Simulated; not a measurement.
# W2Al2B2, PBE: a self-consistent calculation at fixed positions

Program: an electronic-structure code (development build), plane waves with its own PAW datasets. The cell matches entry 4343329 of the Crystallography Open Database, at 1.010 times its volume per atom.

## Input

Lengths are in Å, energies in eV and positions fractional. Keys for the starting density, mixing and convergence are left out.

```yaml
crystal:
  lattice:
    - [3.212451, 0.0, 0.0]
    - [1.606225, -6.976514, 0.0]
    - [0.0, 0.0, -3.112513]
  atoms:
    - { symbol: W, position: [0.91002, 0.17996, 0.75] }
    - { symbol: W, position: [0.08998, 0.82004, 0.25] }
    - { symbol: Al, position: [0.30058, 0.39884, 0.25] }
    - { symbol: Al, position: [0.69942, 0.60116, 0.75] }
    - { symbol: B, position: [0.4645, 0.071, 0.25] }
    - { symbol: B, position: [0.5355, 0.929, 0.75] }
kpoints:
  mp_grid: { grid: [6, 3, 6], shift: [0.0, 0.5, 0.5] }
magnetization:
  spin_polarized: false
scf:
  occupations: { method: fermi_dirac }
  lower_state_search: "off"
hamiltonian:
  pseudopotentials: { kind: paw }
  xc: pbe
basis:
  ecutwfc: 420
```

## Result

- Free energy: -22158.2903 eV per cell, -3693.0484 eV per atom (its zero depends on the PAW datasets)
- Energy extrapolated to zero smearing: -22158.2687 eV per cell
- Valence electrons: 40
- k-points at the start of the run: 30
- Spin: not polarised

Electrons near each atom are the smooth valence density's integral over a sphere (radii in Å: W 1.40, Al 1.40, B 1.15). The spheres may overlap, only waves up to 11 Å⁻¹ are summed, and the values aren't ionic charges.

| Atom | Electrons |
|---|---|
| W 1 | 12.76 |
| W 2 | 12.76 |
| Al 3 | 2.61 |
| Al 4 | 2.61 |
| B 5 | 3.32 |
| B 6 | 3.32 |

Long-wave Fourier components of the smooth valence density, as its integral over the cell times exp(-iG·r), in electrons:

| h k l | d, Å | Re | Im |
|---|---|---|---|
| 0 1 0 | 6.976 | 11.5 | 0.00 |
| 0 2 0 | 3.488 | -8.33 | 0.00 |
| 1 0 0 | 3.131 | 9.78 | 0.00 |
| 1 1 0 | 3.131 | 9.78 | 0.00 |
| 0 1 1 | 2.842 | 10.9 | 0.00 |
| 0 1 -1 | 2.842 | -10.9 | 0.00 |
| 1 -1 0 | 2.643 | -2.92 | 0.00 |
| 1 2 0 | 2.643 | -2.92 | 0.00 |
| 0 3 0 | 2.325 | -9.41 | 0.00 |
| 0 2 1 | 2.322 | 6.60 | 0.00 |
| 0 2 -1 | 2.322 | -6.60 | 0.00 |
| 1 0 1 | 2.207 | -5.30 | 0.00 |
| 1 0 -1 | 2.207 | 5.30 | 0.00 |
| 1 1 1 | 2.207 | 5.30 | 0.00 |

This state isn't known to be the ground state.
